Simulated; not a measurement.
# Se4Gd2, r2SCAN: a self-consistent calculation at fixed positions

Program: an electronic-structure code (development build), plane waves with its own PAW datasets. The cell is a known structure type with other elements put in, at an estimated volume. It was generated, and needn't be a real material.

## Input

Lengths are in Å, energies in eV and positions fractional. Keys for the starting density, mixing and convergence are left out.

```yaml
crystal:
  lattice:
    - [3.95563972, 3.95563972, 0.0]
    - [-3.95563972, 3.95563972, 0.0]
    - [1.97782037, 1.97782037, -7.15311512]
  atoms:
    - { symbol: Se, position: [0.37, 0.0, 0.26] }
    - { symbol: Se, position: [0.87, 0.5, 0.26] }
    - { symbol: Se, position: [0.13, 0.5, 0.74] }
    - { symbol: Se, position: [0.63, 0.0, 0.74] }
    - { symbol: Gd, position: [0.0, 0.0, 0.0] }
    - { symbol: Gd, position: [0.5, 0.5, 0.0] }
kpoints:
  mp_grid: { grid: [4, 3, 3], shift: [0.5, 0.0, 0.5] }
magnetization:
  spin_polarized: true
scf:
  occupations: { method: fermi_dirac }
hamiltonian:
  pseudopotentials: { kind: paw }
  xc: r2scan
basis:
  ecutwfc: 500
```

## Result

- Free energy: -40610.4979 eV per cell, -6768.4163 eV per atom (its zero depends on the PAW datasets)
- Energy extrapolated to zero smearing: -40610.4336 eV per cell
- Valence electrons: 100
- k-points at the start of the run: 12
- Spin: collinear
- Total spin moment of the cell: about 12.2 μB

Electrons near each atom are the smooth valence density's integral over a sphere (radii in Å: Se 1.40, Gd 1.40). The spheres may overlap, only waves up to 11 Å⁻¹ are summed, and the values aren't ionic charges. The spin moments are the program's own, from other spheres that don't overlap.

| Atom | Electrons | Spin moment, μB |
|---|---|---|
| Se 1 | 14.78 | -0.48 |
| Se 2 | 14.78 | -0.48 |
| Se 3 | 14.78 | -0.48 |
| Se 4 | 14.78 | -0.48 |
| Gd 5 | 15.37 | 7.08 |
| Gd 6 | 15.37 | 7.08 |

Long-wave Fourier components of the smooth valence density, as its integral over the cell times exp(-iG·r), in electrons:

| h k l | d, Å | Re | Im |
|---|---|---|---|
| 0 0 1 | 7.153 | 27.7 | 0.00 |
| 1 1 0 | 3.813 | -9.79 | 0.00 |
| 1 1 1 | 3.813 | -9.79 | 0.00 |
| 1 -1 0 | 3.813 | -9.79 | 0.00 |
| 1 -1 1 | 3.813 | -9.79 | 0.00 |
| 0 0 2 | 3.577 | -24.4 | 0.00 |
| 1 1 2 | 3.045 | 54.5 | 0.00 |
| 1 1 -1 | 3.045 | 54.5 | 0.00 |
| 1 -1 2 | 3.045 | 54.5 | 0.00 |
| 1 -1 -1 | 3.045 | 54.5 | 0.00 |
| 0 2 0 | 2.797 | 60.5 | 0.00 |
| 2 0 1 | 2.797 | 60.5 | 0.00 |
| 0 2 1 | 2.605 | 15.9 | 0.00 |
| 0 2 -1 | 2.605 | 15.9 | 0.00 |

This state isn't known to be the ground state.
